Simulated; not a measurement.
# SH, r2SCAN: a self-consistent calculation at fixed positions

Program: an electronic-structure code (development build), plane waves with its own PAW datasets. The system is an isolated atom, molecule or cluster in a periodic box.

## Input

Lengths are in Å, energies in eV and positions fractional. Keys for the starting density, mixing and convergence are left out.

```yaml
crystal:
  lattice:
    - [9.831215, 0.0, 0.0]
    - [0.0, 8.499746, 0.0]
    - [0.0, 0.0, 8.176873]
  atoms:
    - { symbol: S, position: [0.431566737, 0.522440699, 0.48520501], spin: 1.0 }
    - { symbol: H, position: [0.568433263, 0.477559301, 0.51479499], spin: 0.0 }
kpoints:
  mp_grid: { grid: [1, 1, 1], shift: [0.0, 0.0, 0.0] }
magnetization:
  spin_polarized: true
scf:
  occupations: { method: fermi_dirac }
hamiltonian:
  pseudopotentials: { kind: paw }
  xc: r2scan
basis:
  ecutwfc: 500
```

## Result

- Free energy: -920.2505 eV per cell, -460.1252 eV per atom (its zero depends on the PAW datasets)
- Energy extrapolated to zero smearing: -920.2489 eV per cell
- Valence electrons: 7
- k-points at the start of the run: 1
- Spin: collinear
- Total spin moment of the cell: about 1.0 μB

Electrons near each atom are the smooth valence density's integral over a sphere (radii in Å: S 1.32, H 0.66). The spheres may overlap, only waves up to 11 Å⁻¹ are summed, and the values aren't ionic charges. The spin moments are the program's own, from other spheres that don't overlap.

| Atom | Electrons | Spin moment, μB |
|---|---|---|
| S 1 | 5.09 | 0.16 |
| H 2 | 0.69 | -0.01 |

Long-wave Fourier components of the smooth valence density, as its integral over the cell times exp(-iG·r), in electrons:

| h k l | d, Å | Re | Im |
|---|---|---|---|
| 1 0 0 | 9.831 | -5.91 | -1.99 |
| 0 1 0 | 8.500 | -6.20 | 0.65 |
| 0 0 1 | 8.177 | -6.23 | -0.43 |
| 1 1 0 | 6.430 | 5.53 | 1.18 |
| 1 -1 0 | 6.430 | 4.95 | 2.29 |
| 1 0 1 | 6.287 | 5.08 | 2.11 |
| 1 0 -1 | 6.287 | 5.46 | 1.38 |
| 0 1 1 | 5.893 | 5.71 | -0.20 |
| 0 1 -1 | 5.893 | 5.36 | -0.91 |
| 1 1 1 | 5.054 | -4.93 | -1.41 |
| 1 1 -1 | 5.054 | -4.95 | -0.69 |
| 1 -1 1 | 5.054 | -4.11 | -2.26 |
| 1 -1 -1 | 5.054 | -4.75 | -1.75 |
| 2 0 0 | 4.916 | 3.42 | 2.78 |

This state isn't known to be the ground state.
